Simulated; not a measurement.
# Cr8Si4O16, r2SCAN: a self-consistent calculation at fixed positions

Program: an electronic-structure code (development build), plane waves with its own PAW datasets. The cell is a slab in vacuum. It was generated, and needn't be a real material.

## Input

Lengths are in Å, energies in eV and positions fractional. Keys for the starting density, mixing and convergence are left out.

```yaml
crystal:
  lattice:
    - [6.188619, 0.0, 0.0]
    - [1.34248, -5.44003, 0.0]
    - [0.0, 0.0, 17.796498]
  atoms:
    - { symbol: Cr, position: [0.083076, 0.741552, 0.109903], spin: 3.0 }
    - { symbol: Cr, position: [0.766314, 0.328947, 0.381682], spin: 3.0 }
    - { symbol: Cr, position: [0.017135, 0.188752, 0.199426], spin: 3.0 }
    - { symbol: Cr, position: [0.633619, 0.787249, 0.445393], spin: 3.0 }
    - { symbol: Cr, position: [0.570356, 0.834668, 0.132266], spin: 3.0 }
    - { symbol: Cr, position: [0.258298, 0.390648, 0.38159], spin: 3.0 }
    - { symbol: Cr, position: [0.658142, 0.363001, 0.062886], spin: 3.0 }
    - { symbol: Cr, position: [0.345684, 0.932206, 0.304997], spin: 3.0 }
    - { symbol: Si, position: [0.209583, 0.232881, 0.034919] }
    - { symbol: Si, position: [0.870319, 0.77771, 0.282485] }
    - { symbol: Si, position: [0.489373, 0.35054, 0.219149] }
    - { symbol: Si, position: [0.107895, 0.948494, 0.471799] }
    - { symbol: O, position: [0.98144, 0.341053, 0.08021] }
    - { symbol: O, position: [0.662289, 0.89741, 0.326728] }
    - { symbol: O, position: [0.337325, 0.425262, 0.039967] }
    - { symbol: O, position: [0.011133, 0.984309, 0.295534] }
    - { symbol: O, position: [0.305549, 0.932408, 0.069429] }
    - { symbol: O, position: [0.992992, 0.504813, 0.316495] }
    - { symbol: O, position: [0.856107, 0.742692, 0.189908] }
    - { symbol: O, position: [0.516138, 0.268132, 0.443939] }
    - { symbol: O, position: [0.693506, 0.248188, 0.157769] }
    - { symbol: O, position: [0.378555, 0.811658, 0.425175] }
    - { symbol: O, position: [0.315882, 0.203958, 0.223666] }
    - { symbol: O, position: [0.975056, 0.747763, 0.470088] }
    - { symbol: O, position: [0.372742, 0.658177, 0.176755] }
    - { symbol: O, position: [0.03346, 0.211132, 0.432032] }
    - { symbol: O, position: [0.848793, 0.877438, 0.052971] }
    - { symbol: O, position: [0.503736, 0.44823, 0.304592] }
kpoints:
  mp_grid: { grid: [3, 4, 1], shift: [0.0, 0.5, 0.0] }
magnetization:
  spin_polarized: true
scf:
  occupations: { method: gaussian, width: 0.0119 }
hamiltonian:
  pseudopotentials: { kind: paw }
  xc: r2scan
basis:
  ecutwfc: 500
```

## Result

- Free energy: -38723.6477 eV per cell, -1382.9874 eV per atom (its zero depends on the PAW datasets)
- Energy extrapolated to zero smearing: -38723.6467 eV per cell
- Valence electrons: 224
- k-points at the start of the run: 6
- Spin: collinear

Electrons near each atom are the smooth valence density's integral over a sphere (radii in Å: Cr 1.40, Si 1.40, O 0.95). The spheres may overlap, only waves up to 11 Å⁻¹ are summed, and the values aren't ionic charges. The spin moments are the program's own, from other spheres that don't overlap.

| Atom | Electrons | Spin moment, μB |
|---|---|---|
| Cr 1 | 13.74 | -2.28 |
| Cr 2 | 13.53 | 2.65 |
| Cr 3 | 13.33 | 2.92 |
| Cr 4 | 14.14 | -2.30 |
| Cr 5 | 13.59 | 2.80 |
| Cr 6 | 13.43 | 2.77 |
| Cr 7 | 13.65 | -2.68 |
| Cr 8 | 13.36 | -2.94 |
| Si 9 | 6.44 | 0.05 |
| Si 10 | 7.60 | 0.00 |
| Si 11 | 7.02 | 0.00 |
| Si 12 | 5.85 | -0.06 |
| O 13 | 5.88 | 0.00 |
| O 14 | 5.98 | 0.01 |
| O 15 | 5.96 | 0.04 |
| O 16 | 5.91 | 0.01 |
| O 17 | 5.80 | 0.05 |
| O 18 | 5.87 | 0.01 |
| O 19 | 5.89 | 0.00 |
| O 20 | 5.62 | -0.14 |
| O 21 | 5.93 | 0.01 |
| O 22 | 5.96 | 0.00 |
| O 23 | 6.03 | 0.02 |
| O 24 | 5.85 | -0.04 |
| O 25 | 5.79 | -0.01 |
| O 26 | 5.93 | -0.06 |
| O 27 | 5.62 | 0.15 |
| O 28 | 5.87 | -0.01 |

Long-wave Fourier components of the smooth valence density, as its integral over the cell times exp(-iG·r), in electrons:

| h k l | d, Å | Re | Im |
|---|---|---|---|
| 0 0 1 | 17.797 | -0.99 | -144 |
| 0 0 2 | 8.898 | 3.75 | -1.10 |
| 1 0 0 | 6.008 | -3.99 | 1.21 |
| 0 0 3 | 5.932 | -1.78 | -66.9 |
| 1 0 1 | 5.693 | 2.75 | 1.02 |
| 1 0 -1 | 5.693 | 7.39 | -1.74 |
| 0 1 0 | 5.440 | 3.88 | -0.22 |
| 0 1 1 | 5.202 | -4.20 | -6.03 |
| 0 1 -1 | 5.202 | 0.54 | 5.41 |
| 1 0 2 | 4.979 | -0.48 | 1.08 |
| 1 0 -2 | 4.979 | -9.21 | 18.4 |
| 0 1 2 | 4.641 | 1.87 | -0.04 |
| 0 1 -2 | 4.641 | -22.9 | 10.2 |
| 1 1 0 | 4.621 | 1.26 | -11.6 |

This state isn't known to be the ground state.
